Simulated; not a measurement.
# F6Cs2MnK, RPBE: a self-consistent calculation at fixed positions

Program: an electronic-structure code (development build), plane waves with its own PAW datasets. The cell is strained, with displaced atoms. It was generated, and needn't be a real material.

## Input

Lengths are in Å, energies in eV and positions fractional. Keys for the starting density, mixing and convergence are left out.

```yaml
crystal:
  lattice:
    - [-0.022576, 6.125676, -0.033204]
    - [6.25657, -0.022576, 0.068901]
    - [3.066491, 3.075889, -4.515609]
  atoms:
    - { symbol: F, position: [0.228259, 0.209575, 0.576301] }
    - { symbol: F, position: [0.796906, 0.789886, 0.42885] }
    - { symbol: F, position: [0.215973, 0.216719, 0.995031] }
    - { symbol: F, position: [0.214778, 0.783674, 0.989104] }
    - { symbol: F, position: [0.801137, 0.773184, 0.993595] }
    - { symbol: F, position: [0.796208, 0.196863, 0.003482] }
    - { symbol: Cs, position: [0.246041, 0.770936, 0.494232] }
    - { symbol: Cs, position: [0.749934, 0.234675, 0.517219] }
    - { symbol: Mn, position: [0.983291, 0.00215, 0.003961] }
    - { symbol: K, position: [0.487148, 0.483229, 0.016743] }
kpoints:
  mp_grid: { grid: [4, 4, 4], shift: [0.0, 0.5, 0.0] }
magnetization:
  spin_polarized: false
scf:
  occupations: { method: fermi_dirac }
  lower_state_search: "off"
hamiltonian:
  pseudopotentials: { kind: paw }
  xc: rpbe
basis:
  ecutwfc: 420
```

## Result

- Free energy: -21676.6262 eV per cell, -2167.6626 eV per atom (its zero depends on the PAW datasets)
- Energy extrapolated to zero smearing: -21676.4394 eV per cell
- Valence electrons: 84
- k-points at the start of the run: 32
- Spin: not polarised

Electrons near each atom are the smooth valence density's integral over a sphere (radii in Å: F 0.96, Cs 1.40, Mn 1.40, K 1.40). The spheres may overlap, only waves up to 11 Å⁻¹ are summed, and the values aren't ionic charges.

| Atom | Electrons |
|---|---|
| F 1 | 6.72 |
| F 2 | 6.72 |
| F 3 | 6.74 |
| F 4 | 6.72 |
| F 5 | 6.75 |
| F 6 | 6.82 |
| Cs 7 | 6.73 |
| Cs 8 | 6.73 |
| Mn 9 | 16.09 |
| K 10 | 7.92 |

Long-wave Fourier components of the smooth valence density, as its integral over the cell times exp(-iG·r), in electrons:

| h k l | d, Å | Re | Im |
|---|---|---|---|
| 0 1 0 | 5.202 | 16.2 | -0.57 |
| 1 0 1 | 5.101 | 15.2 | 0.71 |
| 0 1 1 | 5.096 | 13.1 | -0.03 |
| 1 0 0 | 5.050 | 15.3 | 0.14 |
| 0 0 1 | 4.532 | 22.3 | 0.32 |
| 1 -1 0 | 4.392 | 22.7 | -0.11 |
| 1 1 1 | 4.361 | 22.1 | 1.05 |
| 1 -1 1 | 3.191 | 14.3 | 1.34 |
| 1 1 0 | 3.155 | 13.3 | 3.22 |
| 1 1 2 | 3.130 | 13.2 | 1.24 |
| 0 2 1 | 3.128 | 13.1 | -3.07 |
| 1 -1 -1 | 3.118 | 13.0 | 2.82 |
| 2 0 1 | 3.063 | 13.5 | 1.30 |
| 0 1 -1 | 2.745 | 2.50 | -0.87 |

This state isn't known to be the ground state.
